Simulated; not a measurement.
# Pb2Ti2O6, PBE +U: a self-consistent calculation at fixed positions

Program: an electronic-structure code (development build), plane waves with its own PAW datasets. The cell matches entry 2107526 of the Crystallography Open Database, at 0.999 times its volume per atom.

## Input

Lengths are in Å, energies in eV and positions fractional. Keys for the starting density, mixing and convergence are left out.

```yaml
crystal:
  lattice:
    - [3.94149984, 0.0, 4.03805084]
    - [0.0, 3.94149984, 0.0]
    - [3.94149984, 0.0, -4.03805084]
  atoms:
    - { symbol: Pb, position: [0.0, 0.0, 0.0] }
    - { symbol: Pb, position: [0.5, 0.0, 0.5] }
    - { symbol: Ti, position: [0.0125, 0.5, 0.4875] }
    - { symbol: Ti, position: [0.5125, 0.5, 0.9875] }
    - { symbol: O, position: [0.286, 0.5, 0.214] }
    - { symbol: O, position: [0.786, 0.5, 0.714] }
    - { symbol: O, position: [0.036, 0.0, 0.464] }
    - { symbol: O, position: [0.536, 0.0, 0.964] }
    - { symbol: O, position: [0.286, 0.5, 0.714] }
    - { symbol: O, position: [0.786, 0.5, 0.214] }
kpoints:
  mp_grid: { grid: [3, 5, 3], shift: [0.0, 0.5, 0.0] }
magnetization:
  spin_polarized: true
scf:
  occupations: { method: fermi_dirac }
hamiltonian:
  pseudopotentials: { kind: paw }
  xc: pbe
  hubbard:
    projectors: atomic
    sites: [{ species: Ti, l: d, u: 7.4, j: 0.53 }]
basis:
  ecutwfc: 420
```

## Result

- Free energy: -32209.3979 eV per cell, -3220.9398 eV per atom (its zero depends on the PAW datasets)
- Energy extrapolated to zero smearing: -32209.3979 eV per cell
- Valence electrons: 88
- k-points at the start of the run: 12
- Spin: collinear, with every site's spin moment under 0.01 μB

Electrons near each atom are the smooth valence density's integral over a sphere (radii in Å: Pb 1.40, Ti 1.40, O 0.95). The spheres may overlap, only waves up to 11 Å⁻¹ are summed, and the values aren't ionic charges.

| Atom | Electrons |
|---|---|
| Pb 1 | 11.80 |
| Pb 2 | 11.80 |
| Ti 3 | 11.80 |
| Ti 4 | 11.80 |
| O 5 | 5.71 |
| O 6 | 5.71 |
| O 7 | 5.72 |
| O 8 | 5.72 |
| O 9 | 5.72 |
| O 10 | 5.72 |

Long-wave Fourier components of the smooth valence density, as its integral over the cell times exp(-iG·r), in electrons:

| h k l | d, Å | Re | Im |
|---|---|---|---|
| 1 0 -1 | 4.038 | -7.35 | 7.13 |
| 0 1 0 | 3.942 | -8.56 | 0.00 |
| 1 0 1 | 3.942 | -8.56 | 0.00 |
| 0 0 2 | 2.821 | 19.5 | -1.69 |
| 1 1 -1 | 2.821 | 19.5 | 1.69 |
| 1 -1 -1 | 2.821 | 19.5 | 1.69 |
| 2 0 0 | 2.821 | 19.5 | 1.69 |
| 1 1 1 | 2.787 | 18.5 | 0.00 |
| 1 -1 1 | 2.787 | 18.5 | 0.00 |
| 0 1 2 | 2.294 | 19.2 | 7.81 |
| 0 1 -2 | 2.294 | 19.2 | -7.81 |
| 2 1 0 | 2.294 | 19.2 | -7.81 |
| 2 -1 0 | 2.294 | 19.2 | -7.81 |
| 2 0 -2 | 2.019 | 29.3 | -17.6 |

This state isn't known to be the ground state.
